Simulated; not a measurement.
# Bi2K6, PBE: a self-consistent calculation at fixed positions

Program: an electronic-structure code (development build), plane waves with its own PAW datasets. The cell is strained, with displaced atoms. It was generated, and needn't be a real material.

## Input

Lengths are in Å, energies in eV and positions fractional. Keys for the starting density, mixing and convergence are left out.

```yaml
crystal:
  lattice:
    - [3.170897, 5.463244, -0.030718]
    - [-3.112572, 5.42957, -0.003737]
    - [-0.047748, -0.035204, 11.096079]
  atoms:
    - { symbol: Bi, position: [0.331681, 0.332507, 0.25085] }
    - { symbol: Bi, position: [0.671102, 0.650035, 0.74927] }
    - { symbol: K, position: [0.991796, 0.002283, 0.243193] }
    - { symbol: K, position: [0.998758, 0.002877, 0.745916] }
    - { symbol: K, position: [0.343673, 0.324733, 0.575688] }
    - { symbol: K, position: [0.664841, 0.664804, 0.087155] }
    - { symbol: K, position: [0.332805, 0.345279, 0.909856] }
    - { symbol: K, position: [0.667691, 0.670008, 0.418422] }
kpoints:
  mp_grid: { grid: [4, 4, 2], shift: [0.0, 0.5, 0.0] }
magnetization:
  spin_polarized: false
scf:
  occupations: { method: fermi_dirac, width: 0.0895 }
  lower_state_search: "off"
hamiltonian:
  pseudopotentials: { kind: paw }
  xc: pbe
basis:
  ecutwfc: 420
```

## Result

- Free energy: -34022.8734 eV per cell, -4252.8592 eV per atom (its zero depends on the PAW datasets)
- Energy extrapolated to zero smearing: -34022.8645 eV per cell
- Valence electrons: 84
- k-points at the start of the run: 16
- Spin: not polarised

Electrons near each atom are the smooth valence density's integral over a sphere (radii in Å: Bi 1.40, K 1.40). The spheres may overlap, only waves up to 11 Å⁻¹ are summed, and the values aren't ionic charges.

| Atom | Electrons |
|---|---|
| Bi 1 | 12.86 |
| Bi 2 | 12.86 |
| K 3 | 7.84 |
| K 4 | 7.84 |
| K 5 | 7.82 |
| K 6 | 7.82 |
| K 7 | 7.82 |
| K 8 | 7.82 |

Long-wave Fourier components of the smooth valence density, as the integral over the cell of the density times exp(-iG·r), in electrons:

| h k l | d, Å | Re | Im |
|---|---|---|---|
| 0 0 1 | 11.096 | -0.53 | -0.13 |
| 0 0 2 | 5.548 | -25.2 | -0.55 |
| 1 0 0 | 5.468 | -12.5 | 0.74 |
| 1 1 0 | 5.446 | -11.3 | -0.05 |
| 0 1 0 | 5.418 | -13.5 | -0.84 |
| 1 0 -1 | 4.925 | 9.15 | -0.20 |
| 1 1 -1 | 4.901 | -8.01 | -1.43 |
| 1 0 1 | 4.884 | -7.80 | 0.02 |
| 1 1 1 | 4.877 | 9.87 | 1.14 |
| 0 1 1 | 4.876 | -8.22 | -0.67 |
| 0 1 -1 | 4.860 | 7.35 | 1.58 |
| 1 0 -2 | 3.915 | -9.77 | 0.16 |
| 1 1 -2 | 3.899 | -7.49 | 1.49 |
| 0 1 2 | 3.884 | -6.99 | -0.78 |

This state isn't known to be the ground state.
